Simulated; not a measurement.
# Ca2Sn2Si2O10, a composed functional: a self-consistent calculation at fixed positions

Program: an electronic-structure code (development build), plane waves with its own PAW datasets. The cell is strained, with displaced atoms. It was generated, and needn't be a real material.

## Input

Lengths are in Å, energies in eV and positions fractional. Keys for the starting density, mixing and convergence are left out.

```yaml
crystal:
  lattice:
    - [-7.092282, 0.12731, -0.147869]
    - [-1.169582, -4.473901, 3.033061]
    - [-1.327751, 4.514449, 3.023545]
  atoms:
    - { symbol: Ca, position: [0.75701, 0.850195, 0.152044] }
    - { symbol: Ca, position: [0.256684, 0.171933, 0.844394] }
    - { symbol: Sn, position: [0.509554, 0.486726, 0.482481] }
    - { symbol: Sn, position: [0.008895, 0.500527, 0.505858] }
    - { symbol: Si, position: [0.246542, 0.821053, 0.188438] }
    - { symbol: Si, position: [0.761684, 0.178755, 0.813653] }
    - { symbol: O, position: [0.254891, 0.414749, 0.591633] }
    - { symbol: O, position: [0.74903, 0.591222, 0.428016] }
    - { symbol: O, position: [0.090741, 0.100905, 0.232797] }
    - { symbol: O, position: [0.411184, 0.76516, 0.893905] }
    - { symbol: O, position: [0.911287, 0.88774, 0.768502] }
    - { symbol: O, position: [0.578488, 0.253253, 0.114197] }
    - { symbol: O, position: [0.628561, 0.176872, 0.603511] }
    - { symbol: O, position: [0.880198, 0.390056, 0.826862] }
    - { symbol: O, position: [0.368975, 0.8094, 0.388717] }
    - { symbol: O, position: [0.131021, 0.600215, 0.168126] }
kpoints:
  mp_grid: { grid: [3, 4, 4], shift: [0.5, 0.0, 0.0] }
magnetization:
  spin_polarized: false
scf:
  occupations: { method: methfessel_paxton, width: 0.0219 }
  lower_state_search: "off"
hamiltonian:
  pseudopotentials: { kind: paw }
  xc: { exchange: r2scan, correlation: pbe }
total_charge: 1
basis:
  ecutwfc: 500
```

## Result

- Free energy: -22708.7618 eV per cell, -1419.2976 eV per atom (its zero depends on the PAW datasets)
- Energy extrapolated to zero smearing: -22708.7618 eV per cell
- Valence electrons: 115
- k-points at the start of the run: 26
- Spin: not polarised

Electrons near each atom are the smooth valence density's integral over a sphere (radii in Å: Ca 1.40, Sn 1.40, Si 1.40, O 0.95). The spheres may overlap, only waves up to 11 Å⁻¹ are summed, and the values aren't ionic charges.

| Atom | Electrons |
|---|---|
| Ca 1 | 8.43 |
| Ca 2 | 8.46 |
| Sn 3 | 12.92 |
| Sn 4 | 12.60 |
| Si 5 | 7.43 |
| Si 6 | 6.79 |
| O 7 | 5.85 |
| O 8 | 5.81 |
| O 9 | 5.85 |
| O 10 | 5.77 |
| O 11 | 5.88 |
| O 12 | 5.85 |
| O 13 | 5.85 |
| O 14 | 5.94 |
| O 15 | 5.90 |
| O 16 | 5.91 |

Long-wave Fourier components of the smooth valence density, as its integral over the cell times exp(-iG·r), in electrons:

| h k l | d, Å | Re | Im |
|---|---|---|---|
| 1 0 0 | 6.610 | 0.06 | -0.72 |
| 0 1 0 | 5.053 | -16.3 | -1.06 |
| 0 0 1 | 5.048 | -14.5 | -0.47 |
| 1 0 1 | 4.818 | 3.32 | 0.92 |
| 1 1 0 | 4.701 | -2.65 | 2.57 |
| 0 1 -1 | 4.492 | 12.7 | 0.47 |
| 1 -1 1 | 3.775 | -0.76 | -0.12 |
| 1 1 -1 | 3.659 | 0.11 | 2.93 |
| 1 -1 0 | 3.562 | -0.97 | -0.38 |
| 1 0 -1 | 3.510 | 3.18 | -2.32 |
| 2 0 0 | 3.305 | 1.30 | -0.35 |
| 2 0 1 | 3.285 | -28.6 | 2.02 |
| 1 1 1 | 3.257 | -0.65 | -3.16 |
| 2 1 0 | 3.209 | -28.7 | 1.07 |

This state isn't known to be the ground state.
